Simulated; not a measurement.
# CdF3, PBE: a self-consistent calculation at fixed positions

Program: an electronic-structure code (development build), plane waves with its own PAW datasets. The system is an isolated atom, molecule or cluster in a periodic box.

## Input

Lengths are in Å, energies in eV and positions fractional. Keys for the starting density, mixing and convergence are left out.

```yaml
crystal:
  lattice:
    - [14.552433, 0.0, 0.0]
    - [0.0, 14.552433, 0.0]
    - [0.0, 0.0, 14.552433]
  atoms:
    - { symbol: Cd, position: [0.5, 0.5, 0.5] }
    - { symbol: F, position: [0.406634504, 0.406634504, 0.593365496] }
    - { symbol: F, position: [0.593365496, 0.406634504, 0.593365496] }
    - { symbol: F, position: [0.593365496, 0.593365496, 0.593365496] }
kpoints:
  mp_grid: { grid: [1, 1, 1], shift: [0.0, 0.0, 0.0] }
magnetization:
  spin_polarized: false
scf:
  occupations: { method: fermi_dirac }
  lower_state_search: "off"
hamiltonian:
  pseudopotentials: { kind: paw }
  xc: pbe
basis:
  ecutwfc: 420
```

## Result

- Free energy: -10673.2980 eV per cell, -2668.3245 eV per atom (its zero depends on the PAW datasets)
- Energy extrapolated to zero smearing: -10673.1677 eV per cell
- Valence electrons: 41
- k-points at the start of the run: 1
- Spin: not polarised

Electrons near each atom are the smooth valence density's integral over a sphere (radii in Å: Cd 1.40, F 0.96). The spheres may overlap, only waves up to 11 Å⁻¹ are summed, and the values aren't ionic charges.

| Atom | Electrons |
|---|---|
| Cd 1 | 18.29 |
| F 2 | 6.47 |
| F 3 | 6.44 |
| F 4 | 6.47 |

Long-wave Fourier components of the smooth valence density, as its integral over the cell times exp(-iG·r), in electrons:

| h k l | d, Å | Re | Im |
|---|---|---|---|
| 0 0 1 | 14.552 | -36.8 | 12.0 |
| 0 1 0 | 14.552 | -36.7 | -3.99 |
| 1 0 0 | 14.552 | -36.7 | 3.99 |
| 0 1 1 | 10.290 | 35.4 | -6.61 |
| 0 1 -1 | 10.290 | 31.1 | 13.2 |
| 1 0 1 | 10.290 | 31.1 | -13.2 |
| 1 0 -1 | 10.290 | 35.4 | 6.61 |
| 1 1 0 | 10.290 | 31.0 | 0.00 |
| 1 -1 0 | 10.290 | 35.4 | -6.55 |
| 1 1 1 | 8.402 | -28.5 | 6.94 |
| 1 1 -1 | 8.402 | -28.5 | -6.94 |
| 1 -1 1 | 8.402 | -28.5 | 14.7 |
| 1 -1 -1 | 8.402 | -35.7 | -3.94 |
| 0 0 2 | 7.276 | 25.9 | -19.2 |

This state isn't known to be the ground state.
